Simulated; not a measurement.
# Ru2Br6Cl, a composed functional: a self-consistent calculation at fixed positions

Program: an electronic-structure code (development build), plane waves with its own PAW datasets. The cell is a crystal's, with a point defect. It was generated, and needn't be a real material.

## Input

Lengths are in Å, energies in eV and positions fractional. Keys for the starting density, mixing and convergence are left out.

```yaml
crystal:
  lattice:
    - [6.898444, 0.04946, 0.054911]
    - [-3.406388, 5.96528, -0.013309]
    - [0.049591, 0.014753, 6.177624]
  atoms:
    - { symbol: Ru, position: [0.001936, 0.002151, 0.007401] }
    - { symbol: Ru, position: [0.005815, 0.0088, 0.502925] }
    - { symbol: Br, position: [0.303425, 0.302823, 0.250411] }
    - { symbol: Br, position: [0.012803, 0.34241, 0.74921] }
    - { symbol: Br, position: [0.680696, 0.997244, 0.246647] }
    - { symbol: Br, position: [0.706794, 0.69093, 0.750406] }
    - { symbol: Br, position: [0.999718, 0.690433, 0.245227] }
    - { symbol: Br, position: [0.313121, 0.014494, 0.742223] }
    - { symbol: Cl, position: [0.346868, 0.568156, 0.53545] }
kpoints:
  mp_grid: { grid: [2, 2, 2], shift: [0, 0, 0] }
magnetization:
  spin_polarized: false
scf:
  occupations: { method: fermi_dirac }
hamiltonian:
  pseudopotentials: { kind: paw }
  xc:
    exchange: hjs_pbesol
    correlation: pbesol
    exx: { coeff: 0.164, omega: 0.169 }
total_charge: 1
basis:
  ecutwfc: 420
```

## Result

The hybrid ran on the mesh above. Its free energy and density were then corrected to a 3×3×3 mesh, by adding the change that a PBEsol run showed between the two meshes.

- Free energy: -29203.4261 eV per cell, -3244.8251 eV per atom (its zero depends on the PAW datasets)
- Valence electrons: 80
- k-points at the start of the run: 8
- Spin: not polarised

Electrons near each atom are the smooth valence density's integral over a sphere (radii in Å: Ru 1.40, Br 1.40, Cl 1.28). The spheres may overlap, only waves up to 11 Å⁻¹ are summed, and the values aren't ionic charges.

| Atom | Electrons |
|---|---|
| Ru 1 | 14.72 |
| Ru 2 | 14.71 |
| Br 3 | 6.00 |
| Br 4 | 5.88 |
| Br 5 | 5.92 |
| Br 6 | 5.95 |
| Br 7 | 5.93 |
| Br 8 | 5.96 |
| Cl 9 | 6.07 |

Long-wave Fourier components of the smooth valence density, as its integral over the cell times exp(-iG·r), in electrons:

| h k l | d, Å | Re | Im |
|---|---|---|---|
| 0 0 1 | 6.177 | -5.73 | 0.81 |
| 1 0 0 | 6.014 | 27.5 | -5.80 |
| 0 1 0 | 5.989 | 24.6 | 1.61 |
| 1 -1 0 | 5.941 | 30.9 | 4.72 |
| 1 0 1 | 4.345 | 3.89 | 3.84 |
| 0 1 1 | 4.310 | 3.70 | -3.53 |
| 1 -1 1 | 4.306 | -1.12 | -4.80 |
| 0 1 -1 | 4.290 | 4.58 | 1.06 |
| 1 0 -1 | 4.275 | 1.83 | 5.08 |
| 1 -1 -1 | 4.258 | -0.59 | -4.52 |
| 1 1 0 | 3.477 | 12.8 | 1.40 |
| 2 -1 0 | 3.449 | 14.8 | -3.46 |
| 1 -2 0 | 3.434 | 13.4 | -3.51 |
| 0 0 2 | 3.088 | 5.11 | -3.44 |

This state isn't known to be the ground state.
